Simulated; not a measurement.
# TiBi2F6, r2SCAN: a self-consistent calculation at fixed positions

Program: an electronic-structure code (development build), plane waves with its own PAW datasets. The cell is a known structure type with other elements put in, at an estimated volume. It was generated, and needn't be a real material.

## Input

Lengths are in Å, energies in eV and positions fractional. Keys for the starting density, mixing and convergence are left out.

```yaml
crystal:
  lattice:
    - [5.815233, 0.0, 0.0]
    - [-2.907616, 5.036143, 0.0]
    - [0.0, 0.0, 4.683635]
  atoms:
    - { symbol: Ti, position: [0.0, 0.0, 0.0] }
    - { symbol: Bi, position: [0.6667, 0.3333, 0.3072] }
    - { symbol: Bi, position: [0.3333, 0.6667, 0.6928] }
    - { symbol: F, position: [0.144, 0.856, 0.2083] }
    - { symbol: F, position: [0.144, 0.288, 0.2083] }
    - { symbol: F, position: [0.712, 0.856, 0.2083] }
    - { symbol: F, position: [0.856, 0.144, 0.7917] }
    - { symbol: F, position: [0.288, 0.144, 0.7917] }
    - { symbol: F, position: [0.856, 0.712, 0.7917] }
kpoints:
  mp_grid: { grid: [4, 4, 4], shift: [0.0, 0.0, 0.5] }
magnetization:
  spin_polarized: false
scf:
  occupations: { method: cold, width: 0.0591 }
  lower_state_search: "off"
hamiltonian:
  pseudopotentials: { kind: paw }
  xc: r2scan
basis:
  ecutwfc: 500
```

## Result

- Free energy: -32186.8127 eV per cell, -3576.3125 eV per atom (its zero depends on the PAW datasets)
- Energy extrapolated to zero smearing: -32186.8137 eV per cell
- Valence electrons: 84
- k-points at the start of the run: 20
- Spin: not polarised

Electrons near each atom are the smooth valence density's integral over a sphere (radii in Å: Ti 1.40, Bi 1.40, F 0.96). The spheres may overlap, only waves up to 11 Å⁻¹ are summed, and the values aren't ionic charges.

| Atom | Electrons |
|---|---|
| Ti 1 | 14.55 |
| Bi 2 | 12.49 |
| Bi 3 | 12.49 |
| F 4 | 6.81 |
| F 5 | 6.81 |
| F 6 | 6.81 |
| F 7 | 6.81 |
| F 8 | 6.81 |
| F 9 | 6.81 |

Long-wave Fourier components of the smooth valence density, as its integral over the cell times exp(-iG·r), in electrons:

| h k l | d, Å | Re | Im |
|---|---|---|---|
| 0 1 0 | 5.036 | 11.0 | 0.00 |
| 1 0 0 | 5.036 | 11.0 | 0.00 |
| 1 -1 0 | 5.036 | 11.0 | 0.00 |
| 0 0 1 | 4.684 | 11.3 | 0.00 |
| 0 1 1 | 3.430 | 6.36 | 0.00 |
| 0 1 -1 | 3.430 | 21.6 | 0.00 |
| 1 0 1 | 3.430 | 21.6 | 0.00 |
| 1 0 -1 | 3.430 | 6.36 | 0.00 |
| 1 -1 1 | 3.430 | 6.37 | 0.00 |
| 1 -1 -1 | 3.430 | 21.6 | 0.00 |
| 1 1 0 | 2.908 | 13.2 | 0.00 |
| 1 -2 0 | 2.908 | 13.2 | 0.00 |
| 2 -1 0 | 2.908 | 13.2 | 0.00 |
| 0 2 0 | 2.518 | -13.5 | 0.00 |

This state isn't known to be the ground state.
